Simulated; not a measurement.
# Ag2Ga2Te4, PBE: a self-consistent calculation at fixed positions

Program: an electronic-structure code (development build), plane waves with its own PAW datasets. The cell is a crystal's, with a point defect. It was generated, and needn't be a real material.

## Input

Lengths are in Å, energies in eV and positions fractional. Keys for the starting density, mixing and convergence are left out.

```yaml
crystal:
  lattice:
    - [-0.002094, 6.15905, -0.003249]
    - [6.159726, -0.002094, -0.006182]
    - [3.084685, 3.081563, -5.862052]
  atoms:
    - { symbol: Ag, position: [0.966485, 0.001269, 0.971405] }
    - { symbol: Ga, position: [0.737709, 0.245335, 0.534427] }
    - { symbol: Te, position: [0.379225, 0.393858, 0.757987] }
    - { symbol: Te, position: [0.632564, 0.126694, 0.206783] }
    - { symbol: Te, position: [0.889716, 0.867241, 0.715057] }
    - { symbol: Te, position: [0.120102, 0.641626, 0.237654] }
    - { symbol: Ag, position: [0.460521, 0.458107, 0.023316] }
    - { symbol: Ga, position: [0.282193, 0.745375, 0.506697] }
kpoints:
  mp_grid: { grid: [4, 4, 3], shift: [0.0, 0.0, 0.0] }
magnetization:
  spin_polarized: false
scf:
  occupations: { method: fermi_dirac }
  lower_state_search: "off"
hamiltonian:
  pseudopotentials: { kind: paw }
  xc: pbe
basis:
  ecutwfc: 420
```

## Result

- Free energy: -50666.6178 eV per cell, -6333.3272 eV per atom (its zero depends on the PAW datasets)
- Energy extrapolated to zero smearing: -50666.6011 eV per cell
- Valence electrons: 128
- k-points at the start of the run: 26
- Spin: not polarised

Electrons near each atom are the smooth valence density's integral over a sphere (radii in Å: Ag 1.40, Ga 1.40, Te 1.40). The spheres may overlap, only waves up to 11 Å⁻¹ are summed, and the values aren't ionic charges.

| Atom | Electrons |
|---|---|
| Ag 1 | 18.33 |
| Ga 2 | 11.95 |
| Te 3 | 14.39 |
| Te 4 | 14.36 |
| Te 5 | 14.29 |
| Te 6 | 14.17 |
| Ag 7 | 18.47 |
| Ga 8 | 12.15 |

Long-wave Fourier components of the smooth valence density, as the integral over the cell of the density times exp(-iG·r), in electrons:

| h k l | d, Å | Re | Im |
|---|---|---|---|
| 0 0 1 | 5.857 | 12.9 | 3.59 |
| 0 1 1 | 5.457 | 0.95 | -5.92 |
| 1 0 1 | 5.454 | -3.12 | 3.36 |
| 1 0 0 | 5.449 | -1.64 | -0.34 |
| 0 1 0 | 5.447 | 0.02 | -1.98 |
| 1 -1 0 | 4.357 | 9.63 | 3.28 |
| 1 1 1 | 4.354 | 8.10 | 17.5 |
| 1 1 2 | 3.498 | 51.4 | -35.1 |
| 1 -1 -1 | 3.497 | 41.9 | -38.1 |
| 1 -1 1 | 3.495 | 39.6 | 40.8 |
| 1 1 0 | 3.491 | 48.4 | 51.1 |
| 0 1 2 | 3.301 | -0.72 | -2.71 |
| 1 0 2 | 3.300 | 3.56 | 7.50 |
| 1 0 -1 | 3.296 | 1.02 | -4.18 |

This state isn't known to be the ground state.
